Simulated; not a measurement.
# Nd2Ge6Cr2, r2SCAN: a self-consistent calculation at fixed positions

Program: an electronic-structure code (development build), plane waves with its own PAW datasets. The cell is a slab in vacuum. It was generated, and needn't be a real material.

## Input

Lengths are in Å, energies in eV and positions fractional. Keys for the starting density, mixing and convergence are left out.

```yaml
crystal:
  lattice:
    - [6.151018, 0.0, 0.0]
    - [-3.221364, 5.379208, 0.0]
    - [0.0, 0.0, 16.694343]
  atoms:
    - { symbol: Nd, position: [0.326546, 0.676864, 0.046076] }
    - { symbol: Nd, position: [0.664844, 0.324964, 0.221771] }
    - { symbol: Ge, position: [0.204802, 0.398305, 0.223138] }
    - { symbol: Ge, position: [0.814237, 0.194301, 0.044908] }
    - { symbol: Ge, position: [0.616127, 0.805674, 0.216922] }
    - { symbol: Ge, position: [0.840098, 0.624091, 0.047069] }
    - { symbol: Ge, position: [0.194469, 0.793173, 0.219346] }
    - { symbol: Ge, position: [0.382223, 0.179921, 0.046072] }
    - { symbol: Cr, position: [0.00625, 0.995777, 0.13649] }
    - { symbol: Cr, position: [0.008977, 0.003338, 0.305004] }
kpoints:
  mp_grid: { grid: [4, 4, 1], shift: [0.0, 0.5, 0.0] }
magnetization:
  spin_polarized: false
scf:
  occupations: { method: fermi_dirac }
  lower_state_search: standard
hamiltonian:
  pseudopotentials: { kind: paw }
  xc: r2scan
basis:
  ecutwfc: 500
```

## Result

- Free energy: -47264.3738 eV per cell, -4726.4374 eV per atom (its zero depends on the PAW datasets)
- Energy extrapolated to zero smearing: -47263.8973 eV per cell
- Valence electrons: 140
- k-points at the start of the run: 8
- Spin: not polarised

Electrons near each atom are the smooth valence density's integral over a sphere (radii in Å: Nd 1.40, Ge 1.40, Cr 1.40). The spheres may overlap, only waves up to 11 Å⁻¹ are summed, and the values aren't ionic charges.

| Atom | Electrons |
|---|---|
| Nd 1 | 11.54 |
| Nd 2 | 11.51 |
| Ge 3 | 13.12 |
| Ge 4 | 12.93 |
| Ge 5 | 13.15 |
| Ge 6 | 12.94 |
| Ge 7 | 13.14 |
| Ge 8 | 12.91 |
| Cr 9 | 13.46 |
| Cr 10 | 13.05 |

Long-wave Fourier components of the smooth valence density, as its integral over the cell times exp(-iG·r), in electrons:

| h k l | d, Å | Re | Im |
|---|---|---|---|
| 0 0 1 | 16.694 | 67.3 | -93.1 |
| 0 0 2 | 8.347 | -17.0 | -52.2 |
| 0 0 3 | 5.565 | 5.63 | 3.77 |
| 1 -1 0 | 5.402 | 8.37 | -1.25 |
| 0 1 0 | 5.379 | 13.1 | 2.08 |
| 1 0 0 | 5.277 | 14.7 | -3.14 |
| 1 -1 1 | 5.139 | -2.00 | -16.9 |
| 1 -1 -1 | 5.139 | -9.49 | 5.57 |
| 0 1 1 | 5.120 | 4.65 | -14.7 |
| 0 1 -1 | 5.120 | -6.03 | 9.62 |
| 1 0 1 | 5.032 | -5.73 | -9.85 |
| 1 0 -1 | 5.032 | 6.19 | 16.0 |
| 1 -1 2 | 4.535 | -13.6 | -9.11 |
| 1 -1 -2 | 4.535 | -9.98 | -14.0 |

This state isn't known to be the ground state.
